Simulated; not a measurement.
# O2Sb4Ba4Mn4, r2SCAN: a self-consistent calculation at fixed positions

Program: an electronic-structure code (development build), plane waves with its own PAW datasets. The cell matches entry 7221468 of the Crystallography Open Database, at 0.992 times its volume per atom.

## Input

Lengths are in Å, energies in eV and positions fractional. Keys for the starting density, mixing and convergence are left out.

```yaml
crystal:
  lattice:
    - [4.69687489, 0.0, 0.0]
    - [-2.34843744, 4.06761332, 0.0]
    - [0.0, 0.0, 19.98415558]
  atoms:
    - { symbol: O, position: [0.3333, 0.6667, 0.75] }
    - { symbol: O, position: [0.6666, 0.3333, 0.25] }
    - { symbol: Sb, position: [0.3333, 0.6667, 0.3873] }
    - { symbol: Sb, position: [0.6666, 0.3333, 0.8873] }
    - { symbol: Sb, position: [0.3333, 0.6667, 0.1127] }
    - { symbol: Sb, position: [0.6667, 0.3334, 0.6127] }
    - { symbol: Ba, position: [0.0, 0.0, 0.25] }
    - { symbol: Ba, position: [0.0, 0.0, 0.75] }
    - { symbol: Ba, position: [0.0, 0.0, 0.0] }
    - { symbol: Ba, position: [0.0, 0.0, 0.5] }
    - { symbol: Mn, position: [0.3333, 0.6667, 0.6495] }
    - { symbol: Mn, position: [0.6666, 0.3333, 0.1495] }
    - { symbol: Mn, position: [0.3333, 0.6667, 0.8505] }
    - { symbol: Mn, position: [0.6667, 0.3334, 0.3505] }
kpoints:
  mp_grid: { grid: [5, 5, 1], shift: [0.0, 0.0, 0.0] }
magnetization:
  spin_polarized: false
scf:
  occupations: { method: fermi_dirac }
  lower_state_search: "off"
hamiltonian:
  pseudopotentials: { kind: paw }
  xc: r2scan
basis:
  ecutwfc: 500
```

## Result

- Free energy: -66608.6956 eV per cell, -4757.7640 eV per atom (its zero depends on the PAW datasets)
- Energy extrapolated to zero smearing: -66608.3126 eV per cell
- Valence electrons: 172
- k-points at the start of the run: 13
- Spin: not polarised

Electrons near each atom are the smooth valence density's integral over a sphere (radii in Å: O 0.95, Sb 1.40, Ba 1.40, Mn 1.40). The spheres may overlap, only waves up to 11 Å⁻¹ are summed, and the values aren't ionic charges.

| Atom | Electrons |
|---|---|
| O 1 | 5.64 |
| O 2 | 5.64 |
| Sb 3 | 13.16 |
| Sb 4 | 13.16 |
| Sb 5 | 13.16 |
| Sb 6 | 13.16 |
| Ba 7 | 7.39 |
| Ba 8 | 7.39 |
| Ba 9 | 7.35 |
| Ba 10 | 7.35 |
| Mn 11 | 14.27 |
| Mn 12 | 14.27 |
| Mn 13 | 14.27 |
| Mn 14 | 14.27 |

Long-wave Fourier components of the smooth valence density, as its integral over the cell times exp(-iG·r), in electrons:

| h k l | d, Å | Re | Im |
|---|---|---|---|
| 0 0 2 | 9.992 | -20.5 | 0.00 |
| 0 0 4 | 4.996 | -52.1 | 0.00 |
| 0 1 0 | 4.068 | -30.2 | 0.01 |
| 1 0 0 | 4.068 | -30.2 | -0.01 |
| 1 -1 0 | 4.068 | -30.2 | -0.02 |
| 0 1 1 | 3.986 | -17.8 | 0.00 |
| 0 1 -1 | 3.986 | 17.8 | -0.01 |
| 1 0 1 | 3.986 | 17.8 | 0.00 |
| 1 0 -1 | 3.986 | -17.8 | -0.01 |
| 1 -1 1 | 3.986 | -17.8 | -0.01 |
| 1 -1 -1 | 3.986 | 17.8 | 0.01 |
| 0 1 2 | 3.767 | 8.78 | 0.00 |
| 0 1 -2 | 3.767 | 8.78 | 0.00 |
| 1 0 2 | 3.767 | 8.78 | 0.00 |

This state isn't known to be the ground state.
